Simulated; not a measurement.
# Sn2Er2Tl4, revPBE: a self-consistent calculation at fixed positions

Program: an electronic-structure code (development build), plane waves with its own PAW datasets. The cell is a known structure type with other elements put in, then strained and with its atoms displaced. It was generated, and needn't be a real material.

## Input

Lengths are in Å, energies in eV and positions fractional. Keys for the starting density, mixing and convergence are left out.

```yaml
crystal:
  lattice:
    - [2.597413, 4.150838, -0.041682]
    - [-2.476957, 4.081293, -0.093284]
    - [0.10255, -0.154857, 10.038241]
  atoms:
    - { symbol: Sn, position: [0.982662, 0.935212, 0.008626] }
    - { symbol: Sn, position: [0.060526, 0.962968, 0.48626] }
    - { symbol: Er, position: [0.369866, 0.338314, 0.248729] }
    - { symbol: Er, position: [0.670256, 0.640386, 0.742718] }
    - { symbol: Tl, position: [0.354137, 0.307513, 0.575642] }
    - { symbol: Tl, position: [0.625624, 0.712966, 0.10602] }
    - { symbol: Tl, position: [0.364956, 0.341915, 0.905624] }
    - { symbol: Tl, position: [0.664741, 0.664962, 0.394719] }
kpoints:
  mp_grid: { grid: [4, 4, 2], shift: [0.0, 0.5, 0.5] }
magnetization:
  spin_polarized: false
scf:
  occupations: { method: fermi_dirac, width: 0.0106 }
  lower_state_search: "off"
hamiltonian:
  pseudopotentials: { kind: paw }
  xc: revpbe
basis:
  ecutwfc: 420
```

## Result

- Free energy: -82066.7926 eV per cell, -10258.3491 eV per atom (its zero depends on the PAW datasets)
- Energy extrapolated to zero smearing: -82066.7785 eV per cell
- Valence electrons: 124
- k-points at the start of the run: 16
- Spin: not polarised

Electrons near each atom are the smooth valence density's integral over a sphere (radii in Å: Sn 1.40, Er 1.40, Tl 1.40). The spheres may overlap, only waves up to 11 Å⁻¹ are summed, and the values aren't ionic charges.

| Atom | Electrons |
|---|---|
| Sn 1 | 12.35 |
| Sn 2 | 12.33 |
| Er 3 | 20.07 |
| Er 4 | 19.98 |
| Tl 5 | 11.47 |
| Tl 6 | 11.54 |
| Tl 7 | 11.45 |
| Tl 8 | 11.51 |

Long-wave Fourier components of the smooth valence density, as its integral over the cell times exp(-iG·r), in electrons:

| h k l | d, Å | Re | Im |
|---|---|---|---|
| 0 0 1 | 10.033 | -1.52 | -4.51 |
| 0 0 2 | 5.016 | -0.05 | -0.14 |
| 1 0 0 | 4.374 | -23.6 | 0.05 |
| 0 1 0 | 4.263 | -15.7 | 5.65 |
| 1 1 0 | 4.113 | -8.07 | 5.00 |
| 1 0 1 | 4.011 | -12.3 | 6.74 |
| 1 0 -1 | 4.008 | 11.5 | 0.67 |
| 0 1 -1 | 3.973 | 9.66 | 6.15 |
| 0 1 1 | 3.876 | -8.40 | -0.33 |
| 1 1 -1 | 3.850 | -13.5 | 8.86 |
| 1 1 1 | 3.764 | 15.2 | 6.39 |
| 0 0 3 | 3.344 | -0.85 | -2.46 |
| 0 1 -2 | 3.305 | 28.0 | 5.64 |
| 1 0 2 | 3.299 | 29.0 | -5.35 |

This state isn't known to be the ground state.
